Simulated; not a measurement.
# C4B2N2Ir3Ta, a composed functional: a self-consistent calculation at fixed positions

Program: an electronic-structure code (development build), plane waves with its own PAW datasets. The cell is a stack of two films. It was generated, and needn't be a real material.

## Input

Lengths are in Å, energies in eV and positions fractional. Keys for the starting density, mixing and convergence are left out.

```yaml
crystal:
  lattice:
    - [3.66066, -0.039763, -0.003332]
    - [0.039758, -3.606487, 0.022165]
    - [-0.00747, -0.049705, 8.07783]
  atoms:
    - { symbol: C, position: [0.683542, 0.524201, 0.256613] }
    - { symbol: C, position: [0.68333, 0.012643, 0.048754] }
    - { symbol: B, position: [0.186006, 0.513227, 0.049594] }
    - { symbol: B, position: [0.18899, 0.024996, 0.247269] }
    - { symbol: "N", position: [0.440565, 0.26703, 0.15082] }
    - { symbol: "N", position: [0.928865, 0.767295, 0.15231] }
    - { symbol: C, position: [0.92991, 0.260875, 0.336814] }
    - { symbol: C, position: [0.441507, 0.763208, 0.343551] }
    - { symbol: Ir, position: [0.971618, 0.905934, 0.552505] }
    - { symbol: Ir, position: [0.470786, 0.909485, 0.809788] }
    - { symbol: Ir, position: [0.457414, 0.411501, 0.549309] }
    - { symbol: Ta, position: [0.960819, 0.416596, 0.807236] }
kpoints:
  mp_grid: { grid: [5, 5, 3], shift: [0.0, 0.5, 0.0] }
magnetization:
  spin_polarized: false
scf:
  occupations: { method: fermi_dirac }
  lower_state_search: "off"
hamiltonian:
  pseudopotentials: { kind: paw }
  xc: { exchange: { slater: 0.33, rpbe: 0.67 }, correlation: pbe }
basis:
  ecutwfc: 420
```

## Result

- Free energy: -47353.5049 eV per cell, -3946.1254 eV per atom (its zero depends on the PAW datasets)
- Energy extrapolated to zero smearing: -47353.4357 eV per cell
- Valence electrons: 96
- k-points at the start of the run: 38
- Spin: not polarised

Electrons near each atom are the smooth valence density's integral over a sphere (radii in Å: C 1.06, B 1.15, N 1.02, Ir 1.40, Ta 1.40). The spheres may overlap, only waves up to 11 Å⁻¹ are summed, and the values aren't ionic charges.

| Atom | Electrons |
|---|---|
| C 1 | 4.93 |
| C 2 | 4.19 |
| B 3 | 3.71 |
| B 4 | 4.80 |
| N 5 | 5.54 |
| N 6 | 5.52 |
| C 7 | 4.37 |
| C 8 | 4.41 |
| Ir 9 | 16.45 |
| Ir 10 | 16.48 |
| Ir 11 | 16.48 |
| Ta 12 | 11.73 |

Long-wave Fourier components of the smooth valence density, as its integral over the cell times exp(-iG·r), in electrons:

| h k l | d, Å | Re | Im |
|---|---|---|---|
| 0 0 1 | 8.077 | -12.5 | 13.3 |
| 0 0 2 | 4.039 | -1.54 | -5.16 |
| 1 0 0 | 3.660 | -4.41 | 0.79 |
| 0 1 0 | 3.606 | 2.77 | 2.60 |
| 1 0 -1 | 3.336 | -3.58 | 3.96 |
| 1 0 1 | 3.331 | -0.06 | -0.90 |
| 0 1 1 | 3.308 | 0.18 | 3.52 |
| 0 1 -1 | 3.277 | 4.50 | -2.82 |
| 1 0 -2 | 2.715 | 1.86 | 1.82 |
| 1 0 2 | 2.709 | 2.26 | -3.47 |
| 0 1 2 | 2.706 | -1.91 | -0.21 |
| 0 0 3 | 2.692 | -22.4 | 6.73 |
| 0 1 -2 | 2.673 | 0.60 | -2.43 |
| 1 1 0 | 2.597 | 1.07 | 4.16 |

This state isn't known to be the ground state.
